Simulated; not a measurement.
# HGe2Pd2, HSE06: a self-consistent calculation at fixed positions

Program: an electronic-structure code (development build), plane waves with its own PAW datasets. The cell is a known structure type with other elements put in, then strained and with its atoms displaced. It was generated, and needn't be a real material.

## Input

Lengths are in Å, energies in eV and positions fractional. Keys for the starting density, mixing and convergence are left out.

```yaml
crystal:
  lattice:
    - [0.058533, 3.922633, 0.039462]
    - [3.993361, 0.058533, 0.006327]
    - [2.018562, 1.944522, -4.742058]
  atoms:
    - { symbol: H, position: [0.037734, 0.023965, 0.970362] }
    - { symbol: Ge, position: [0.460726, 0.427294, 0.239148] }
    - { symbol: Ge, position: [0.571591, 0.58015, 0.772157] }
    - { symbol: Pd, position: [0.726853, 0.258016, 0.490052] }
    - { symbol: Pd, position: [0.249159, 0.76356, 0.516241] }
kpoints:
  mp_grid: { grid: [3, 3, 3], shift: [0, 0, 0] }
magnetization:
  spin_polarized: false
scf:
  occupations: { method: fermi_dirac, width: 0.1286 }
hamiltonian:
  pseudopotentials: { kind: paw }
  xc: hse06
basis:
  ecutwfc: 420
```

## Result

The hybrid ran on the mesh above. Its free energy and density were then corrected to a 5×5×4 mesh, by adding the change that a PBE run showed between the two meshes.

- Free energy: -22553.8540 eV per cell, -4510.7708 eV per atom (its zero depends on the PAW datasets)
- Valence electrons: 65
- k-points at the start of the run: 14
- Spin: not polarised

Electrons near each atom are the smooth valence density's integral over a sphere (radii in Å: H 0.66, Ge 1.40, Pd 1.40). The spheres may overlap, only waves up to 11 Å⁻¹ are summed, and the values aren't ionic charges.

| Atom | Electrons |
|---|---|
| H 1 | 0.48 |
| Ge 2 | 14.18 |
| Ge 3 | 13.63 |
| Pd 4 | 18.07 |
| Pd 5 | 17.83 |

Long-wave Fourier components of the smooth valence density, as its integral over the cell times exp(-iG·r), in electrons:

| h k l | d, Å | Re | Im |
|---|---|---|---|
| 0 0 1 | 4.764 | -26.5 | 0.65 |
| 0 1 0 | 3.686 | -17.7 | 0.30 |
| 0 1 1 | 3.678 | -13.6 | 0.95 |
| 1 0 0 | 3.651 | -21.0 | 1.69 |
| 1 0 1 | 3.601 | -4.26 | 1.44 |
| 1 1 1 | 2.840 | -6.49 | -2.28 |
| 1 -1 0 | 2.757 | -2.67 | -4.60 |
| 1 0 -1 | 2.492 | 4.45 | -0.53 |
| 0 1 -1 | 2.489 | 8.17 | -0.14 |
| 0 1 2 | 2.482 | 17.2 | -1.52 |
| 1 1 0 | 2.457 | 31.2 | -1.48 |
| 1 0 2 | 2.445 | 10.0 | -2.59 |
| 1 1 2 | 2.422 | 10.6 | 1.10 |
| 1 -1 -1 | 2.399 | 23.0 | 2.76 |

This state isn't known to be the ground state.
